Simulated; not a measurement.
# NaCaO3, HSE06: a self-consistent calculation at fixed positions

Program: an electronic-structure code (development build), plane waves with its own PAW datasets. The cell is a known structure type with other elements put in, at an estimated volume. It was generated, and needn't be a real material.

## Input

Lengths are in Å, energies in eV and positions fractional. Keys for the starting density, mixing and convergence are left out.

```yaml
crystal:
  lattice:
    - [4.094229, 0.0, 0.0]
    - [0.0, 4.094229, 0.0]
    - [0.0, 0.0, 4.094229]
  atoms:
    - { symbol: Na, position: [0.0, 0.0, 0.0] }
    - { symbol: Ca, position: [0.5, 0.5, 0.5] }
    - { symbol: O, position: [0.5, 0.5, 0.0] }
    - { symbol: O, position: [0.0, 0.5, 0.5] }
    - { symbol: O, position: [0.5, 0.0, 0.5] }
kpoints:
  mp_grid: { grid: [3, 3, 3], shift: [0, 0, 0] }
magnetization:
  spin_polarized: false
scf:
  occupations: { method: methfessel_paxton, width: 0.2099 }
hamiltonian:
  pseudopotentials: { kind: paw }
  xc: hse06
basis:
  ecutwfc: 420
```

## Result

The hybrid ran on the mesh above. Its free energy and density were then corrected to a 5×5×5 mesh, by adding the change that a PBE run showed between the two meshes.

- Free energy: -4998.5043 eV per cell, -999.7009 eV per atom (its zero depends on the PAW datasets)
- Valence electrons: 37
- k-points at the start of the run: 4
- Spin: not polarised

Electrons near each atom are the smooth valence density's integral over a sphere (radii in Å: Na 1.40, Ca 1.40, O 0.95). The spheres may overlap, only waves up to 11 Å⁻¹ are summed, and the values aren't ionic charges.

| Atom | Electrons |
|---|---|
| Na 1 | 8.13 |
| Ca 2 | 9.59 |
| O 3 | 5.46 |
| O 4 | 5.46 |
| O 5 | 5.46 |

Long-wave Fourier components of the smooth valence density, as its integral over the cell times exp(-iG·r), in electrons:

| h k l | d, Å | Re | Im |
|---|---|---|---|
| 0 0 1 | 4.094 | -4.83 | 0.00 |
| 0 1 0 | 4.094 | -4.83 | 0.00 |
| 1 0 0 | 4.094 | -4.83 | 0.00 |
| 0 1 1 | 2.895 | 7.71 | 0.00 |
| 0 1 -1 | 2.895 | 7.71 | 0.00 |
| 1 0 1 | 2.895 | 7.71 | 0.00 |
| 1 0 -1 | 2.895 | 7.71 | 0.00 |
| 1 1 0 | 2.895 | 7.71 | 0.00 |
| 1 -1 0 | 2.895 | 7.71 | 0.00 |
| 1 1 1 | 2.364 | 12.3 | 0.00 |
| 1 1 -1 | 2.364 | 12.3 | 0.00 |
| 1 -1 1 | 2.364 | 12.3 | 0.00 |
| 1 -1 -1 | 2.364 | 12.3 | 0.00 |
| 0 0 2 | 2.047 | 18.3 | 0.00 |

This state isn't known to be the ground state.
